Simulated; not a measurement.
# Mn2F4, HSE06: a self-consistent calculation at fixed positions

Program: an electronic-structure code (development build), plane waves with its own PAW datasets. The cell is strained, with displaced atoms. It was generated, and needn't be a real material.

## Input

Lengths are in Å, energies in eV and positions fractional. Keys for the starting density, mixing and convergence are left out.

```yaml
crystal:
  lattice:
    - [4.851577, -0.015931, -0.018998]
    - [-0.015931, 4.966462, 0.006465]
    - [-0.012903, 0.004391, 3.354632]
  atoms:
    - { symbol: Mn, position: [0.019079, 0.009371, 0.957946], spin: 4.5 }
    - { symbol: Mn, position: [0.515177, 0.539749, 0.529744], spin: -4.5 }
    - { symbol: F, position: [0.283721, 0.261729, 0.034185], spin: 0.0 }
    - { symbol: F, position: [0.169346, 0.784928, 0.473618], spin: 0.0 }
    - { symbol: F, position: [0.684509, 0.67014, 0.966035], spin: 0.0 }
    - { symbol: F, position: [0.799575, 0.177308, 0.483573], spin: 0.0 }
kpoints:
  mp_grid: { grid: [2, 2, 3], shift: [0, 0, 0] }
magnetization:
  spin_polarized: true
scf:
  occupations: { method: fermi_dirac }
hamiltonian:
  pseudopotentials: { kind: paw }
  xc: hse06
basis:
  ecutwfc: 420
```

## Result

The hybrid ran on the mesh above. Its free energy and density were then corrected to a 4×4×5 mesh, by adding the change that a PBE run showed between the two meshes.

- Free energy: -11033.5770 eV per cell, -1838.9295 eV per atom (its zero depends on the PAW datasets)
- Valence electrons: 58
- k-points at the start of the run: 8
- Spin: collinear
- Total spin moment of the cell: about 0.0 μB

Electrons near each atom are the smooth valence density's integral over a sphere (radii in Å: Mn 1.40, F 0.96). The spheres may overlap, only waves up to 11 Å⁻¹ are summed, and the values aren't ionic charges. The spin moments are the program's own, from other spheres that don't overlap.

| Atom | Electrons | Spin moment, μB |
|---|---|---|
| Mn 1 | 14.41 | 3.87 |
| Mn 2 | 14.28 | -3.86 |
| F 3 | 6.80 | 0.04 |
| F 4 | 6.78 | 0.02 |
| F 5 | 6.83 | -0.07 |
| F 6 | 6.75 | 0.04 |

Long-wave Fourier components of the smooth valence density, as its integral over the cell times exp(-iG·r), in electrons:

| h k l | d, Å | Re | Im |
|---|---|---|---|
| 0 1 0 | 4.966 | 1.09 | 2.01 |
| 1 0 0 | 4.851 | 1.19 | -0.22 |
| 1 -1 0 | 3.482 | 25.1 | -0.13 |
| 1 1 0 | 3.459 | 23.5 | -6.20 |
| 0 0 1 | 3.354 | -0.34 | 3.30 |
| 0 1 1 | 2.783 | 10.5 | -4.06 |
| 0 1 -1 | 2.776 | 14.6 | -3.87 |
| 1 0 -1 | 2.769 | 14.0 | -2.76 |
| 1 0 1 | 2.749 | 9.48 | -2.90 |
| 0 2 0 | 2.483 | 2.30 | -10.7 |
| 2 0 0 | 2.426 | 3.57 | -6.73 |
| 1 -1 -1 | 2.425 | 16.7 | -8.14 |
| 1 1 -1 | 2.413 | -18.8 | -5.99 |
| 1 -1 1 | 2.407 | 15.9 | 1.82 |

This state isn't known to be the ground state.
